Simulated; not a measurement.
# YRu2Ge2, a composed functional: a self-consistent calculation at fixed positions

Program: an electronic-structure code (development build), plane waves with its own PAW datasets. The cell matches entry 1538035 of the Crystallography Open Database, at 1.013 times its volume per atom.

## Input

Lengths are in Å, energies in eV and positions fractional. Keys for the starting density, mixing and convergence are left out.

```yaml
crystal:
  lattice:
    - [0.0, 4.243693, 0.0]
    - [4.243693, 0.0, 0.0]
    - [2.121847, 2.121847, -4.940262]
  atoms:
    - { symbol: "Y", position: [0.0, 0.0, 0.0] }
    - { symbol: Ru, position: [0.75, 0.25, 0.5] }
    - { symbol: Ru, position: [0.25, 0.75, 0.5] }
    - { symbol: Ge, position: [0.371, 0.371, 0.258] }
    - { symbol: Ge, position: [0.629, 0.629, 0.742] }
kpoints:
  mp_grid: { grid: [5, 5, 4], shift: [0.0, 0.0, 0.0] }
magnetization:
  spin_polarized: false
scf:
  occupations: { method: gaussian, width: 0.0706 }
  lower_state_search: "off"
hamiltonian:
  pseudopotentials: { kind: paw }
  xc: { exchange: r2scan, correlation: pbe }
basis:
  ecutwfc: 500
```

## Result

- Free energy: -24247.6339 eV per cell, -4849.5268 eV per atom (its zero depends on the PAW datasets)
- Energy extrapolated to zero smearing: -24247.6314 eV per cell
- Valence electrons: 71
- k-points at the start of the run: 33
- Spin: not polarised

Electrons near each atom are the smooth valence density's integral over a sphere (radii in Å: Y 1.40, Ru 1.40, Ge 1.40). The spheres may overlap, only waves up to 11 Å⁻¹ are summed, and the values aren't ionic charges.

| Atom | Electrons |
|---|---|
| Y 1 | 8.69 |
| Ru 2 | 15.39 |
| Ru 3 | 15.39 |
| Ge 4 | 13.57 |
| Ge 5 | 13.57 |

Long-wave Fourier components of the smooth valence density, as its integral over the cell times exp(-iG·r), in electrons:

| h k l | d, Å | Re | Im |
|---|---|---|---|
| 0 0 1 | 4.940 | -19.7 | 0.00 |
| 0 1 0 | 3.899 | -8.47 | 0.00 |
| 0 1 1 | 3.899 | -8.47 | 0.00 |
| 1 0 0 | 3.899 | -8.47 | 0.00 |
| 1 0 1 | 3.899 | -8.47 | 0.00 |
| 1 1 1 | 3.001 | 5.16 | 0.00 |
| 1 -1 0 | 3.001 | 5.15 | 0.00 |
| 0 1 2 | 2.602 | 17.8 | 0.00 |
| 0 1 -1 | 2.602 | 17.8 | 0.00 |
| 1 0 2 | 2.602 | 17.8 | 0.00 |
| 1 0 -1 | 2.602 | 17.8 | 0.00 |
| 1 1 0 | 2.565 | 19.8 | 0.00 |
| 1 1 2 | 2.565 | 19.8 | 0.00 |
| 1 -1 1 | 2.565 | 19.8 | 0.00 |

This state isn't known to be the ground state.
